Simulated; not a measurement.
# CeGd, PBE: a self-consistent calculation at fixed positions

Program: an electronic-structure code (development build), plane waves with its own PAW datasets. The cell is a known structure type with other elements put in, at an estimated volume. It was generated, and needn't be a real material.

## Input

Lengths are in Å, energies in eV and positions fractional. Keys for the starting density, mixing and convergence are left out.

```yaml
crystal:
  lattice:
    - [3.93849437, 0.0, 0.0]
    - [0.0, 3.93849437, 0.0]
    - [0.0, 0.0, 3.93849437]
  atoms:
    - { symbol: Ce, position: [0.0, 0.0, 0.0], spin: 1, spin_axis: [1.0, 0.0, 0.0] }
    - { symbol: Gd, position: [0.5, 0.5, 0.5], spin: 7, spin_axis: [1.0, 0.0, 0.0] }
kpoints:
  mp_grid: { grid: [5, 5, 5], shift: [0.5, 0.5, 0.5] }
magnetization:
  noncollinear: true
  spin_orbit: false
  spin_spiral: { q: [0.5, 0.0, 0.0] }
scf:
  occupations: { method: fermi_dirac }
hamiltonian:
  pseudopotentials: { kind: paw }
  xc: pbe
basis:
  ecutwfc: 420
```

## Result

- Free energy: -15907.4713 eV per cell, -7953.7356 eV per atom (its zero depends on the PAW datasets)
- Energy extrapolated to zero smearing: -15907.3348 eV per cell
- Valence electrons: 30
- k-points at the start of the run: 18
- Spin: spinor wavefunctions

Electrons near each atom are the smooth valence density's integral over a sphere (radii in Å: Ce 1.40, Gd 1.40). The spheres may overlap, only waves up to 11 Å⁻¹ are summed, and the values aren't ionic charges. The spin moments are the program's own, under a smooth weight round each atom that overlaps its neighbours', so an atom can show some of a neighbour's spin and they needn't add up to the total. Each is in the spiral's frame at its atom.

| Atom | Electrons | Spin moment (x, y, z), μB |
|---|---|---|
| Ce 1 | 9.44 | 0.64, 0.00, 0.00 |
| Gd 2 | 15.83 | 6.81, 0.00, 0.00 |

Long-wave Fourier components of the smooth valence density, as its integral over the cell times exp(-iG·r), in electrons:

| h k l | d, Å | Re | Im |
|---|---|---|---|
| 0 0 1 | 3.938 | -6.05 | 0.00 |
| 0 1 0 | 3.938 | -6.05 | 0.00 |
| 1 0 0 | 3.938 | -6.04 | 0.00 |
| 0 1 1 | 2.785 | 13.6 | 0.00 |
| 0 1 -1 | 2.785 | 13.6 | 0.00 |
| 1 0 1 | 2.785 | 13.6 | 0.00 |
| 1 0 -1 | 2.785 | 13.6 | 0.00 |
| 1 1 0 | 2.785 | 13.6 | 0.00 |
| 1 -1 0 | 2.785 | 13.6 | 0.00 |
| 1 1 1 | 2.274 | -5.32 | 0.00 |
| 1 1 -1 | 2.274 | -5.32 | 0.00 |
| 1 -1 1 | 2.274 | -5.32 | 0.00 |
| 1 -1 -1 | 2.274 | -5.32 | 0.00 |
| 0 0 2 | 1.969 | 7.88 | 0.00 |

This state isn't known to be the ground state. An open f shell has many self-consistent states, and a run often ends in a higher one.
